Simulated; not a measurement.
# Bi2Cl8Hg3S2, PBE: a self-consistent calculation at fixed positions

Program: an electronic-structure code (development build), plane waves with its own PAW datasets. The cell is a crystal's, with a point defect. It was generated, and needn't be a real material.

## Input

Lengths are in Å, energies in eV and positions fractional. Keys for the starting density, mixing and convergence are left out.

```yaml
crystal:
  lattice:
    - [-0.022786, 7.249016, 0.000733]
    - [6.585287, -3.644472, -0.130554]
    - [4.3863, -0.013636, -8.16339]
  atoms:
    - { symbol: Bi, position: [0.112333, 0.231812, 0.590664] }
    - { symbol: Cl, position: [0.894041, 0.748826, 0.411701] }
    - { symbol: Hg, position: [0.543035, 0.53699, 0.013945] }
    - { symbol: Hg, position: [0.028676, 0.5061, 0.952496] }
    - { symbol: Hg, position: [0.554985, 0.02919, 0.997227] }
    - { symbol: Cl, position: [0.696435, 0.945686, 0.531129] }
    - { symbol: Cl, position: [0.251384, 0.995764, 0.508296] }
    - { symbol: Cl, position: [0.492377, 0.407321, 0.722509] }
    - { symbol: Bi, position: [0.026755, 0.5727, 0.28188] }
    - { symbol: Cl, position: [0.53124, 0.628868, 0.26536] }
    - { symbol: Cl, position: [0.957296, 0.4273, 0.698364] }
    - { symbol: Cl, position: [0.958526, 0.897903, 0.881556] }
    - { symbol: Cl, position: [0.053445, 0.13543, 0.15564] }
    - { symbol: S, position: [0.600132, 0.264786, 0.089837] }
    - { symbol: S, position: [0.380414, 0.725919, 0.898493] }
kpoints:
  mp_grid: { grid: [3, 3, 3], shift: [0.0, 0.5, 0.0] }
magnetization:
  spin_polarized: false
scf:
  occupations: { method: fermi_dirac }
  lower_state_search: "off"
hamiltonian:
  pseudopotentials: { kind: paw }
  xc: pbe
basis:
  ecutwfc: 420
```

## Result

- Free energy: -76674.3828 eV per cell, -5111.6255 eV per atom (its zero depends on the PAW datasets)
- Energy extrapolated to zero smearing: -76674.2664 eV per cell
- Valence electrons: 158
- k-points at the start of the run: 14
- Spin: not polarised

Electrons near each atom are the smooth valence density's integral over a sphere (radii in Å: Bi 1.40, Cl 1.28, Hg 1.40, S 1.32). The spheres may overlap, only waves up to 11 Å⁻¹ are summed, and the values aren't ionic charges.

| Atom | Electrons |
|---|---|
| Bi 1 | 12.56 |
| Cl 2 | 6.07 |
| Hg 3 | 19.00 |
| Hg 4 | 18.72 |
| Hg 5 | 18.66 |
| Cl 6 | 6.07 |
| Cl 7 | 6.13 |
| Cl 8 | 6.12 |
| Bi 9 | 12.57 |
| Cl 10 | 6.15 |
| Cl 11 | 6.20 |
| Cl 12 | 6.24 |
| Cl 13 | 6.14 |
| S 14 | 5.80 |
| S 15 | 5.69 |

Long-wave Fourier components of the smooth valence density, as its integral over the cell times exp(-iG·r), in electrons:

| h k l | d, Å | Re | Im |
|---|---|---|---|
| 0 0 1 | 8.075 | 35.8 | 1.89 |
| 0 1 1 | 6.377 | -6.16 | 8.03 |
| 1 -1 0 | 6.141 | -6.86 | 6.92 |
| 1 0 0 | 6.111 | 5.56 | 2.24 |
| 0 1 0 | 5.729 | -21.8 | 0.06 |
| 1 -1 -1 | 5.657 | -13.7 | 0.53 |
| 1 0 1 | 5.634 | -22.0 | 12.1 |
| 0 1 2 | 4.500 | -16.0 | -10.3 |
| 1 -1 1 | 4.366 | -24.9 | 2.66 |
| 1 0 -1 | 4.355 | -29.0 | 8.68 |
| 0 0 2 | 4.037 | 36.9 | -0.12 |
| 1 -1 -2 | 3.873 | -13.6 | 20.7 |
| 1 0 2 | 3.866 | -21.5 | 14.9 |
| 0 1 -1 | 3.863 | -26.6 | 1.02 |

This state isn't known to be the ground state.
